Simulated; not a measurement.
# CoSe4SnCu2S, PBE: a self-consistent calculation at fixed positions

Program: an electronic-structure code (development build), plane waves with its own PAW datasets. The cell is a crystal's, with a point defect. It was generated, and needn't be a real material.

## Input

Lengths are in Å, energies in eV and positions fractional. Keys for the starting density, mixing and convergence are left out.

```yaml
crystal:
  lattice:
    - [0.061761, 5.860694, -0.002161]
    - [5.656882, 0.061761, 0.015942]
    - [2.843408, 2.963385, -5.907114]
  atoms:
    - { symbol: Co, position: [0.00537, 0.013404, 0.98766] }
    - { symbol: Se, position: [0.37224, 0.379638, 0.739859] }
    - { symbol: Se, position: [0.62482, 0.10573, 0.258225] }
    - { symbol: Se, position: [0.887404, 0.887556, 0.744394] }
    - { symbol: Se, position: [0.10692, 0.631331, 0.265296] }
    - { symbol: Sn, position: [0.499436, 0.499907, 0.009129] }
    - { symbol: Cu, position: [0.764951, 0.245152, 0.508659] }
    - { symbol: Cu, position: [0.248569, 0.739774, 0.496999] }
    - { symbol: S, position: [0.120747, 0.08762, 0.242478] }
kpoints:
  mp_grid: { grid: [4, 4, 3], shift: [0.5, 0.5, 0.0] }
magnetization:
  spin_polarized: false
scf:
  occupations: { method: gaussian, width: 0.0354 }
  lower_state_search: "off"
hamiltonian:
  pseudopotentials: { kind: paw }
  xc: pbe
total_charge: 2
basis:
  ecutwfc: 420
```

## Result

- Free energy: -47196.5851 eV per cell, -5244.0650 eV per atom (its zero depends on the PAW datasets)
- Energy extrapolated to zero smearing: -47196.5814 eV per cell
- Valence electrons: 137
- k-points at the start of the run: 24
- Spin: not polarised

Electrons near each atom are the smooth valence density's integral over a sphere (radii in Å: Co 1.39, Se 1.40, Sn 1.40, Cu 1.40, S 1.32). The spheres may overlap, only waves up to 11 Å⁻¹ are summed, and the values aren't ionic charges.

| Atom | Electrons |
|---|---|
| Co 1 | 16.36 |
| Se 2 | 14.89 |
| Se 3 | 14.90 |
| Se 4 | 14.93 |
| Se 5 | 14.95 |
| Sn 6 | 12.18 |
| Cu 7 | 18.35 |
| Cu 8 | 18.47 |
| S 9 | 5.19 |

Long-wave Fourier components of the smooth valence density, as its integral over the cell times exp(-iG·r), in electrons:

| h k l | d, Å | Re | Im |
|---|---|---|---|
| 0 0 1 | 5.914 | -11.1 | -3.50 |
| 1 0 1 | 5.252 | -0.15 | -1.36 |
| 1 0 0 | 5.249 | 10.9 | -3.48 |
| 0 1 0 | 5.114 | 9.04 | -2.53 |
| 0 1 1 | 5.092 | 6.34 | -4.56 |
| 1 1 1 | 4.114 | -11.7 | -0.31 |
| 1 -1 0 | 4.027 | -4.28 | 3.09 |
| 1 1 0 | 3.383 | 52.8 | 42.0 |
| 1 1 2 | 3.372 | 50.2 | -44.7 |
| 1 -1 1 | 3.335 | 51.0 | 40.8 |
| 1 -1 -1 | 3.321 | 54.2 | -44.7 |
| 1 0 2 | 3.272 | 4.33 | 4.97 |
| 1 0 -1 | 3.270 | 3.97 | 0.58 |
| 0 1 -1 | 3.243 | 4.08 | 0.36 |

This state isn't known to be the ground state.
